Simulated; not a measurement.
# Nd2Au4, LDA: a self-consistent calculation at fixed positions

Program: an electronic-structure code (development build), plane waves with its own PAW datasets. The cell is a known structure type with other elements put in, at an estimated volume. It was generated, and needn't be a real material.

## Input

Lengths are in Å, energies in eV and positions fractional. Keys for the starting density, mixing and convergence are left out.

```yaml
crystal:
  lattice:
    - [1.63649635, 2.83450052, 0.0]
    - [4.90949103, -2.83450052, 0.0]
    - [0.0, 0.0, 6.26232926]
  atoms:
    - { symbol: Nd, position: [0.0, 0.0, 0.0], spin: 3, spin_axis: [0.23767, 0.83685, 0.49315] }
    - { symbol: Nd, position: [0.5, 0.5, 0.0], spin: 3, spin_axis: [-0.77203, 0.16568, 0.61362] }
    - { symbol: Au, position: [0.0, 0.6667, 0.306] }
    - { symbol: Au, position: [0.5, 0.1667, 0.306] }
    - { symbol: Au, position: [0.0, 0.3333, 0.694] }
    - { symbol: Au, position: [0.5, 0.8333, 0.694] }
kpoints:
  mp_grid: { grid: [6, 3, 3], shift: [0.5, 0.5, 0.0] }
magnetization:
  noncollinear: true
  spin_orbit: false
scf:
  occupations: { method: fermi_dirac, width: 0.1461 }
hamiltonian:
  pseudopotentials: { kind: paw }
  xc: lda
basis:
  ecutwfc: 420
```

## Result

- Free energy: -65747.1861 eV per cell, -10957.8643 eV per atom (its zero depends on the PAW datasets)
- Energy extrapolated to zero smearing: -65746.6089 eV per cell
- Valence electrons: 104
- k-points at the start of the run: 15
- Spin: spinor wavefunctions
- Total spin moment of the cell: about (2.3, -4.4, -4.8) μB

Electrons near each atom are the smooth valence density's integral over a sphere (radii in Å: Nd 1.40, Au 1.40). The spheres may overlap, only waves up to 11 Å⁻¹ are summed, and the values aren't ionic charges. The spin moments are the program's own, under a smooth weight round each atom that overlaps its neighbours', so an atom can show some of a neighbour's spin and they needn't add up to the total.

| Atom | Electrons | Spin moment (x, y, z), μB |
|---|---|---|
| Nd 1 | 12.15 | 1.01, -1.88, -2.08 |
| Nd 2 | 12.15 | 1.00, -1.89, -2.08 |
| Au 3 | 18.01 | 0.01, -0.02, -0.02 |
| Au 4 | 18.01 | 0.01, -0.02, -0.02 |
| Au 5 | 18.01 | 0.01, -0.02, -0.02 |
| Au 6 | 18.01 | 0.01, -0.02, -0.02 |

Long-wave Fourier components of the smooth valence density, as its integral over the cell times exp(-iG·r), in electrons:

| h k l | d, Å | Re | Im |
|---|---|---|---|
| 0 0 1 | 6.262 | -0.23 | 0.00 |
| 0 0 2 | 3.131 | -23.5 | 0.00 |
| 1 1 0 | 2.834 | -9.87 | 0.00 |
| 1 -1 0 | 2.834 | -9.87 | 0.00 |
| 0 2 0 | 2.834 | -9.89 | 0.00 |
| 1 1 1 | 2.582 | 50.3 | 0.00 |
| 1 1 -1 | 2.582 | -15.3 | 0.00 |
| 1 -1 1 | 2.582 | -15.3 | 0.00 |
| 1 -1 -1 | 2.582 | 50.3 | 0.00 |
| 0 2 1 | 2.582 | -15.3 | 0.00 |
| 0 2 -1 | 2.582 | 50.3 | 0.00 |
| 1 1 2 | 2.101 | 2.10 | 0.00 |
| 1 1 -2 | 2.101 | 35.7 | 0.00 |
| 1 -1 2 | 2.101 | 35.7 | 0.00 |

This state isn't known to be the ground state. An open f shell has many self-consistent states, and a run often ends in a higher one.
